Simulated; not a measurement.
# Co2Cu4O6, PBE +U: a self-consistent calculation at fixed positions

Program: an electronic-structure code (development build), plane waves with its own PAW datasets. The cell is strained, with displaced atoms. It was generated, and needn't be a real material.

## Input

Lengths are in Å, energies in eV and positions fractional. Keys for the starting density, mixing and convergence are left out.

```yaml
crystal:
  lattice:
    - [9.657623, 0.06572, -0.022875]
    - [0.027802, 4.054189, 0.026082]
    - [-0.007775, 0.020957, 3.24777]
  atoms:
    - { symbol: Co, position: [0.243537, 0.248031, 0.335504], spin: 3.0 }
    - { symbol: Co, position: [0.750636, 0.744566, 0.647545], spin: 3.0 }
    - { symbol: Cu, position: [0.084631, 0.760458, 0.795872], spin: 1.0 }
    - { symbol: Cu, position: [0.422032, 0.742164, 0.796597], spin: 1.0 }
    - { symbol: Cu, position: [0.583876, 0.24419, 0.20116], spin: 1.0 }
    - { symbol: Cu, position: [0.913688, 0.265939, 0.192038], spin: 1.0 }
    - { symbol: O, position: [0.244473, 0.761131, 0.442447] }
    - { symbol: O, position: [0.747466, 0.264023, 0.555391] }
    - { symbol: O, position: [0.092732, 0.260442, 0.889879] }
    - { symbol: O, position: [0.410043, 0.262988, 0.868099] }
    - { symbol: O, position: [0.578244, 0.747597, 0.142221] }
    - { symbol: O, position: [0.908705, 0.745079, 0.145348] }
kpoints:
  mp_grid: { grid: [2, 5, 6], shift: [0.5, 0.5, 0.0] }
magnetization:
  spin_polarized: true
scf:
  occupations: { method: cold, width: 0.011 }
hamiltonian:
  pseudopotentials: { kind: paw }
  xc: pbe
  hubbard:
    projectors: all-electron-ortho-atomic
    sites: [{ species: Cu, l: d, u_eff: 2.69 }]
basis:
  ecutwfc: 420
```

## Result

- Free energy: -40146.2994 eV per cell, -3345.5249 eV per atom (its zero depends on the PAW datasets)
- Energy extrapolated to zero smearing: -40146.2994 eV per cell
- Valence electrons: 146
- k-points at the start of the run: 30
- Spin: collinear
- Total spin moment of the cell: about 4.9 μB

Electrons near each atom are the smooth valence density's integral over a sphere (radii in Å: Co 1.39, Cu 1.40, O 0.95). The spheres may overlap, only waves up to 11 Å⁻¹ are summed, and the values aren't ionic charges. The spin moments are the program's own, from other spheres that don't overlap.

| Atom | Electrons | Spin moment, μB |
|---|---|---|
| Co 1 | 16.35 | 2.45 |
| Co 2 | 16.27 | 2.41 |
| Cu 3 | 18.80 | -0.25 |
| Cu 4 | 18.92 | -0.18 |
| Cu 5 | 18.87 | -0.14 |
| Cu 6 | 18.83 | -0.16 |
| O 7 | 5.63 | 0.10 |
| O 8 | 5.64 | 0.12 |
| O 9 | 5.62 | 0.05 |
| O 10 | 5.60 | 0.05 |
| O 11 | 5.62 | 0.02 |
| O 12 | 5.61 | 0.04 |

Long-wave Fourier components of the smooth valence density, as the integral over the cell of the density times exp(-iG·r), in electrons:

| h k l | d, Å | Re | Im |
|---|---|---|---|
| 1 0 0 | 9.657 | 0.02 | 0.36 |
| 2 0 0 | 4.828 | 3.24 | -1.76 |
| 0 1 0 | 4.054 | -2.15 | 0.07 |
| 1 1 0 | 3.756 | 3.37 | -2.39 |
| 1 -1 0 | 3.720 | -3.84 | -1.28 |
| 0 0 1 | 3.248 | 7.86 | -1.31 |
| 3 0 0 | 3.219 | -5.92 | -0.02 |
| 2 1 0 | 3.126 | -0.96 | -1.54 |
| 2 -1 0 | 3.084 | 0.22 | -5.19 |
| 1 0 -1 | 3.083 | -10.5 | -0.35 |
| 1 0 1 | 3.074 | 11.0 | -1.75 |
| 2 0 -1 | 2.701 | 34.4 | 0.00 |
| 2 0 1 | 2.689 | 33.5 | 2.36 |
| 0 1 1 | 2.551 | -56.0 | -2.84 |

This state isn't known to be the ground state.
